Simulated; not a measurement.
# C4O2N2, a composed functional: a self-consistent calculation at fixed positions

Program: an electronic-structure code (development build), plane waves with its own PAW datasets. The cell is a known structure type with other elements put in, at an estimated volume. It was generated, and needn't be a real material.

## Input

Lengths are in Å, energies in eV and positions fractional. Keys for the starting density, mixing and convergence are left out.

```yaml
crystal:
  lattice:
    - [3.576468, 0.0, 0.0]
    - [0.0, 3.621758, 0.0]
    - [0.0, 0.0, 3.575663]
  atoms:
    - { symbol: C, position: [0.5, 0.255, 0.25] }
    - { symbol: C, position: [0.5, 0.745, 0.75] }
    - { symbol: O, position: [0.0, 0.748, 0.25] }
    - { symbol: O, position: [0.0, 0.252, 0.75] }
    - { symbol: "N", position: [0.258, 0.0, 0.0] }
    - { symbol: "N", position: [0.742, 0.0, 0.5] }
    - { symbol: C, position: [0.742, 0.5, 0.0] }
    - { symbol: C, position: [0.258, 0.5, 0.5] }
kpoints:
  mp_grid: { grid: [3, 3, 3], shift: [0, 0, 0] }
magnetization:
  spin_polarized: false
scf:
  occupations: { method: methfessel_paxton, width: 0.0104 }
hamiltonian:
  pseudopotentials: { kind: paw }
  xc:
    exchange: pbe
    correlation: pbe
    exx: { coeff: 0.127, omega: 0.25 }
basis:
  ecutwfc: 420
```

## Result

The hybrid ran on the mesh above. Its free energy and density were then corrected to a 5×5×5 mesh, by adding the change that a PBE run showed between the two meshes.

- Free energy: -2880.6321 eV per cell, -360.0790 eV per atom (its zero depends on the PAW datasets)
- Valence electrons: 38
- k-points at the start of the run: 8
- Spin: not polarised

Electrons near each atom are the smooth valence density's integral over a sphere (radii in Å: C 1.06, O 0.95, N 1.02). The spheres may overlap, only waves up to 11 Å⁻¹ are summed, and the values aren't ionic charges.

| Atom | Electrons |
|---|---|
| C 1 | 4.64 |
| C 2 | 4.64 |
| O 3 | 5.95 |
| O 4 | 5.95 |
| N 5 | 5.37 |
| N 6 | 5.37 |
| C 7 | 4.52 |
| C 8 | 4.52 |

Long-wave Fourier components of the smooth valence density, as its integral over the cell times exp(-iG·r), in electrons:

| h k l | d, Å | Re | Im |
|---|---|---|---|
| 0 1 0 | 3.622 | 1.83 | 0.00 |
| 1 0 0 | 3.576 | 3.41 | 0.00 |
| 1 1 0 | 2.545 | 0.09 | 0.00 |
| 1 -1 0 | 2.545 | 0.09 | 0.00 |
| 0 1 1 | 2.545 | 3.90 | 0.00 |
| 0 1 -1 | 2.545 | -3.90 | 0.00 |
| 1 0 1 | 2.529 | 0.00 | -2.03 |
| 1 0 -1 | 2.529 | 0.00 | -2.03 |
| 1 1 1 | 2.073 | 8.79 | -6.97 |
| 1 1 -1 | 2.073 | -8.79 | -6.97 |
| 1 -1 1 | 2.073 | -8.79 | -6.97 |
| 1 -1 -1 | 2.073 | 8.79 | -6.97 |
| 0 2 0 | 1.811 | -1.71 | 0.00 |
| 2 0 0 | 1.788 | 1.85 | 0.00 |

This state isn't known to be the ground state.
